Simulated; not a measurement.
# La5Sb, r2SCAN: a self-consistent calculation at fixed positions

Program: an electronic-structure code (development build), plane waves with its own PAW datasets. The cell is a known structure type with other elements put in, at an estimated volume. It was generated, and needn't be a real material.

## Input

Lengths are in Å, energies in eV and positions fractional. Keys for the starting density, mixing and convergence are left out.

```yaml
crystal:
  lattice:
    - [3.222014, 5.580688, 0.0]
    - [-3.222014, 5.580688, 0.0]
    - [0.0, 0.0, 5.142201]
  atoms:
    - { symbol: La, position: [0.3333, 0.3334, 0.0] }
    - { symbol: La, position: [0.6666, 0.6667, 0.0] }
    - { symbol: La, position: [0.5, 0.5, 0.5] }
    - { symbol: La, position: [0.5, 0.0, 0.5] }
    - { symbol: La, position: [0.0, 0.5, 0.5] }
    - { symbol: Sb, position: [0.0, 0.0, 0.0] }
kpoints:
  mp_grid: { grid: [3, 3, 4], shift: [0.0, 0.0, 0.5] }
magnetization:
  spin_polarized: false
scf:
  occupations: { method: fermi_dirac }
  lower_state_search: "off"
hamiltonian:
  pseudopotentials: { kind: paw }
  xc: r2scan
basis:
  ecutwfc: 500
```

## Result

- Free energy: -37820.7183 eV per cell, -6303.4531 eV per atom (its zero depends on the PAW datasets)
- Energy extrapolated to zero smearing: -37820.5780 eV per cell
- Valence electrons: 70
- k-points at the start of the run: 8
- Spin: not polarised

Electrons near each atom are the smooth valence density's integral over a sphere (radii in Å: La 1.40, Sb 1.40). The spheres may overlap, only waves up to 11 Å⁻¹ are summed, and the values aren't ionic charges.

| Atom | Electrons |
|---|---|
| La 1 | 8.56 |
| La 2 | 8.56 |
| La 3 | 8.60 |
| La 4 | 8.60 |
| La 5 | 8.60 |
| Sb 6 | 12.96 |

Long-wave Fourier components of the smooth valence density, as its integral over the cell times exp(-iG·r), in electrons:

| h k l | d, Å | Re | Im |
|---|---|---|---|
| 0 1 0 | 5.581 | -3.37 | 0.00 |
| 1 0 0 | 5.581 | -3.37 | 0.00 |
| 1 1 0 | 5.581 | -3.36 | 0.00 |
| 0 0 1 | 5.142 | 4.78 | 0.00 |
| 0 1 1 | 3.782 | 10.6 | 0.00 |
| 0 1 -1 | 3.782 | 10.6 | 0.00 |
| 1 0 1 | 3.782 | 10.6 | 0.00 |
| 1 0 -1 | 3.782 | 10.6 | 0.00 |
| 1 1 1 | 3.782 | 10.6 | 0.00 |
| 1 1 -1 | 3.782 | 10.6 | 0.00 |
| 1 -1 0 | 3.222 | 14.3 | 0.01 |
| 1 2 0 | 3.222 | 14.3 | 0.00 |
| 2 1 0 | 3.222 | 14.3 | 0.00 |
| 0 2 0 | 2.790 | 15.3 | 0.00 |

This state isn't known to be the ground state.
